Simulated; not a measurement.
# SbRhH, LDA: a self-consistent calculation at fixed positions

Program: an electronic-structure code (development build), plane waves with its own PAW datasets. The cell is a known structure type with other elements put in, then strained and with its atoms displaced. It was generated, and needn't be a real material.

## Input

Lengths are in Å, energies in eV and positions fractional. Keys for the starting density, mixing and convergence are left out.

```yaml
crystal:
  lattice:
    - [-0.019255, 3.017491, 2.765133]
    - [2.962676, -0.015762, 2.76164]
    - [3.011525, 3.062847, -0.064611]
  atoms:
    - { symbol: Sb, position: [0.977554, 0.002365, 0.010338] }
    - { symbol: Rh, position: [0.248775, 0.204745, 0.242488] }
    - { symbol: H, position: [0.468504, 0.479305, 0.504929] }
kpoints:
  mp_grid: { grid: [5, 5, 5], shift: [0.5, 0.0, 0.0] }
magnetization:
  spin_polarized: true
  magnetic_field: -131.9
scf:
  occupations: { method: fermi_dirac }
hamiltonian:
  pseudopotentials: { kind: paw }
  xc: lda
basis:
  ecutwfc: 420
```

## Result

- Free energy: -12628.6517 eV per cell, -4209.5506 eV per atom (its zero depends on the PAW datasets)
- Energy extrapolated to zero smearing: -12628.6281 eV per cell
- Valence electrons: 33
- k-points at the start of the run: 63
- Spin: collinear, with every site's spin moment under 0.01 μB

Electrons near each atom are the smooth valence density's integral over a sphere (radii in Å: Sb 1.40, Rh 1.40, H 0.66). The spheres may overlap, only waves up to 11 Å⁻¹ are summed, and the values aren't ionic charges.

| Atom | Electrons |
|---|---|
| Sb 1 | 13.33 |
| Rh 2 | 16.43 |
| H 3 | 0.46 |

Long-wave Fourier components of the smooth valence density, as its integral over the cell times exp(-iG·r), in electrons:

| h k l | d, Å | Re | Im |
|---|---|---|---|
| 0 0 1 | 3.458 | 9.72 | -12.5 |
| 1 0 0 | 3.388 | 9.02 | -10.5 |
| 0 1 0 | 3.381 | 12.3 | -11.5 |
| 1 1 1 | 3.354 | 5.05 | 11.4 |
| 1 0 1 | 3.047 | -1.31 | 0.18 |
| 0 1 1 | 2.996 | -0.70 | -4.16 |
| 1 1 0 | 2.795 | -0.83 | -1.67 |
| 1 1 2 | 2.147 | 13.5 | 2.87 |
| 1 -1 0 | 2.127 | 13.6 | -0.98 |
| 0 1 -1 | 2.081 | 13.4 | 2.02 |
| 1 0 -1 | 2.068 | 13.3 | 1.05 |
| 2 1 1 | 2.039 | 12.6 | 3.70 |
| 1 2 1 | 2.020 | 11.7 | 4.37 |
| 1 0 2 | 1.839 | 4.38 | 5.76 |

This state isn't known to be the ground state.
